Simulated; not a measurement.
# OsHf, a composed functional: a self-consistent calculation at fixed positions

Program: an electronic-structure code (development build), plane waves with its own PAW datasets. The cell matches entry 1523505 of the Crystallography Open Database, at 1.033 times its volume per atom.

## Input

Lengths are in Å, energies in eV and positions fractional. Keys for the starting density, mixing and convergence are left out.

```yaml
crystal:
  lattice:
    - [3.2737718, 0.0, 0.0]
    - [0.0, 3.2737718, 0.0]
    - [0.0, 0.0, 3.2737718]
  atoms:
    - { symbol: Os, position: [0.5, 0.5, 0.5] }
    - { symbol: Hf, position: [0.0, 0.0, 0.0] }
kpoints:
  mp_grid: { grid: [6, 6, 6], shift: [0.5, 0.5, 0.5] }
magnetization:
  spin_polarized: false
scf:
  occupations: { method: gaussian, width: 0.1328 }
  lower_state_search: "off"
hamiltonian:
  pseudopotentials: { kind: paw }
  xc:
    exchange: { pbe: { weight: 1.0, kappa: 1.086, mu: 0.2481 } }
    correlation: pbe
basis:
  ecutwfc: 420
```

## Result

- Free energy: -27205.4808 eV per cell, -13602.7404 eV per atom (its zero depends on the PAW datasets)
- Energy extrapolated to zero smearing: -27205.4808 eV per cell
- Valence electrons: 42
- k-points at the start of the run: 10
- Spin: not polarised

Electrons near each atom are the smooth valence density's integral over a sphere (radii in Å: Os 1.40, Hf 1.40). The spheres may overlap, only waves up to 11 Å⁻¹ are summed, and the values aren't ionic charges.

| Atom | Electrons |
|---|---|
| Os 1 | 14.90 |
| Hf 2 | 24.14 |

Long-wave Fourier components of the smooth valence density, as its integral over the cell times exp(-iG·r), in electrons:

| h k l | d, Å | Re | Im |
|---|---|---|---|
| 0 0 1 | 3.274 | 8.45 | 0.00 |
| 0 1 0 | 3.274 | 8.45 | 0.00 |
| 1 0 0 | 3.274 | 8.45 | 0.00 |
| 0 1 1 | 2.315 | 20.6 | 0.00 |
| 0 1 -1 | 2.315 | 20.6 | 0.00 |
| 1 0 1 | 2.315 | 20.6 | 0.00 |
| 1 0 -1 | 2.315 | 20.6 | 0.00 |
| 1 1 0 | 2.315 | 20.6 | 0.00 |
| 1 -1 0 | 2.315 | 20.6 | 0.00 |
| 1 1 1 | 1.890 | 6.84 | 0.00 |
| 1 1 -1 | 1.890 | 6.84 | 0.00 |
| 1 -1 1 | 1.890 | 6.84 | 0.00 |
| 1 -1 -1 | 1.890 | 6.84 | 0.00 |
| 0 0 2 | 1.637 | 12.4 | 0.00 |

This state isn't known to be the ground state.
